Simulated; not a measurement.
# K4Zr2, PBE: a self-consistent calculation at fixed positions

Program: an electronic-structure code (development build), plane waves with its own PAW datasets. The cell is strained, with displaced atoms. It was generated, and needn't be a real material.

## Input

Lengths are in Å, energies in eV and positions fractional. Keys for the starting density, mixing and convergence are left out.

```yaml
crystal:
  lattice:
    - [3.396246, 5.638974, 0.082517]
    - [3.275181, -5.569006, -0.141576]
    - [0.062281, -0.136575, -6.630268]
  atoms:
    - { symbol: K, position: [0.71387, 0.355564, 0.757072] }
    - { symbol: K, position: [0.319818, 0.649103, 0.241339] }
    - { symbol: Zr, position: [0.302791, 0.646932, 0.74442] }
    - { symbol: Zr, position: [0.654744, 0.324967, 0.254818] }
    - { symbol: K, position: [0.051666, 0.03029, 0.99056] }
    - { symbol: K, position: [0.966083, 0.959391, 0.479139] }
kpoints:
  mp_grid: { grid: [3, 3, 3], shift: [0.5, 0.0, 0.0] }
magnetization:
  spin_polarized: false
scf:
  occupations: { method: fermi_dirac }
  lower_state_search: "off"
hamiltonian:
  pseudopotentials: { kind: paw }
  xc: pbe
basis:
  ecutwfc: 420
```

## Result

- Free energy: -14510.0284 eV per cell, -2418.3381 eV per atom (its zero depends on the PAW datasets)
- Energy extrapolated to zero smearing: -14509.8089 eV per cell
- Valence electrons: 60
- k-points at the start of the run: 14
- Spin: not polarised

Electrons near each atom are the smooth valence density's integral over a sphere (radii in Å: K 1.40, Zr 1.40). The spheres may overlap, only waves up to 11 Å⁻¹ are summed, and the values aren't ionic charges.

| Atom | Electrons |
|---|---|
| K 1 | 7.90 |
| K 2 | 7.90 |
| Zr 3 | 9.79 |
| Zr 4 | 9.78 |
| K 5 | 7.85 |
| K 6 | 7.85 |

Long-wave Fourier components of the smooth valence density, as its integral over the cell times exp(-iG·r), in electrons:

| h k l | d, Å | Re | Im |
|---|---|---|---|
| 0 0 1 | 6.625 | 0.15 | -0.55 |
| 1 0 0 | 5.786 | 0.79 | -1.45 |
| 0 1 0 | 5.676 | -4.74 | -0.31 |
| 1 -1 0 | 5.599 | -3.48 | -0.99 |
| 0 1 1 | 4.391 | -3.10 | -4.60 |
| 1 0 -1 | 4.368 | -2.69 | -6.13 |
| 1 -1 -1 | 4.365 | 3.05 | 1.54 |
| 1 0 1 | 4.348 | 2.40 | -0.63 |
| 0 1 -1 | 4.234 | 2.99 | -0.97 |
| 1 -1 1 | 4.193 | -3.02 | -2.53 |
| 1 1 0 | 3.335 | 32.5 | 1.39 |
| 0 0 2 | 3.313 | -12.7 | 1.89 |
| 2 -1 0 | 3.288 | 32.9 | -1.23 |
| 1 -2 0 | 3.228 | 33.6 | -2.61 |

This state isn't known to be the ground state.
